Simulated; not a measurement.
# Au2Si2Dy, PBE: a self-consistent calculation at fixed positions

Program: an electronic-structure code (development build), plane waves with its own PAW datasets. The cell is a crystal's, with a point defect. It was generated, and needn't be a real material.

## Input

Lengths are in Å, energies in eV and positions fractional. Keys for the starting density, mixing and convergence are left out.

```yaml
crystal:
  lattice:
    - [-0.011227, 4.321703, 0.01523]
    - [4.2497, -0.011227, -0.010196]
    - [2.131505, 2.136913, -5.241517]
  atoms:
    - { symbol: Au, position: [0.398427, 0.407766, 0.205078] }
    - { symbol: Si, position: [0.620441, 0.618357, 0.789051] }
    - { symbol: Dy, position: [0.987912, 0.977638, 0.03673] }
    - { symbol: Si, position: [0.733918, 0.20528, 0.493018] }
    - { symbol: Au, position: [0.252981, 0.746955, 0.502181] }
kpoints:
  mp_grid: { grid: [5, 5, 4], shift: [0.0, 0.5, 0.0] }
magnetization:
  spin_polarized: false
scf:
  occupations: { method: fermi_dirac }
  lower_state_search: "off"
hamiltonian:
  pseudopotentials: { kind: paw }
  xc: pbe
basis:
  ecutwfc: 420
```

## Result

- Free energy: -38173.7492 eV per cell, -7634.7498 eV per atom (its zero depends on the PAW datasets)
- Energy extrapolated to zero smearing: -38173.3347 eV per cell
- Valence electrons: 66
- k-points at the start of the run: 51
- Spin: not polarised

Electrons near each atom are the smooth valence density's integral over a sphere (radii in Å: Au 1.40, Si 1.40, Dy 1.40). The spheres may overlap, only waves up to 11 Å⁻¹ are summed, and the values aren't ionic charges.

| Atom | Electrons |
|---|---|
| Au 1 | 18.26 |
| Si 2 | 3.71 |
| Dy 3 | 17.85 |
| Si 4 | 3.26 |
| Au 5 | 18.01 |

Long-wave Fourier components of the smooth valence density, as its integral over the cell times exp(-iG·r), in electrons:

| h k l | d, Å | Re | Im |
|---|---|---|---|
| 0 0 1 | 5.244 | 2.74 | -16.6 |
| 1 0 0 | 4.005 | 1.58 | -18.4 |
| 1 0 1 | 3.986 | 2.51 | 17.7 |
| 0 1 1 | 3.945 | 1.92 | -5.59 |
| 0 1 0 | 3.932 | 1.72 | 8.03 |
| 1 -1 0 | 3.038 | 12.7 | 0.54 |
| 1 1 1 | 3.022 | 12.7 | -1.53 |
| 1 0 -1 | 2.727 | 15.3 | 4.15 |
| 1 0 2 | 2.709 | 14.2 | -5.12 |
| 0 1 2 | 2.706 | 16.0 | 15.1 |
| 0 1 -1 | 2.694 | 14.4 | -15.0 |
| 1 -1 -1 | 2.638 | 24.7 | 10.9 |
| 0 0 2 | 2.622 | 11.9 | -10.6 |
| 1 1 0 | 2.620 | 25.6 | 11.6 |

This state isn't known to be the ground state.
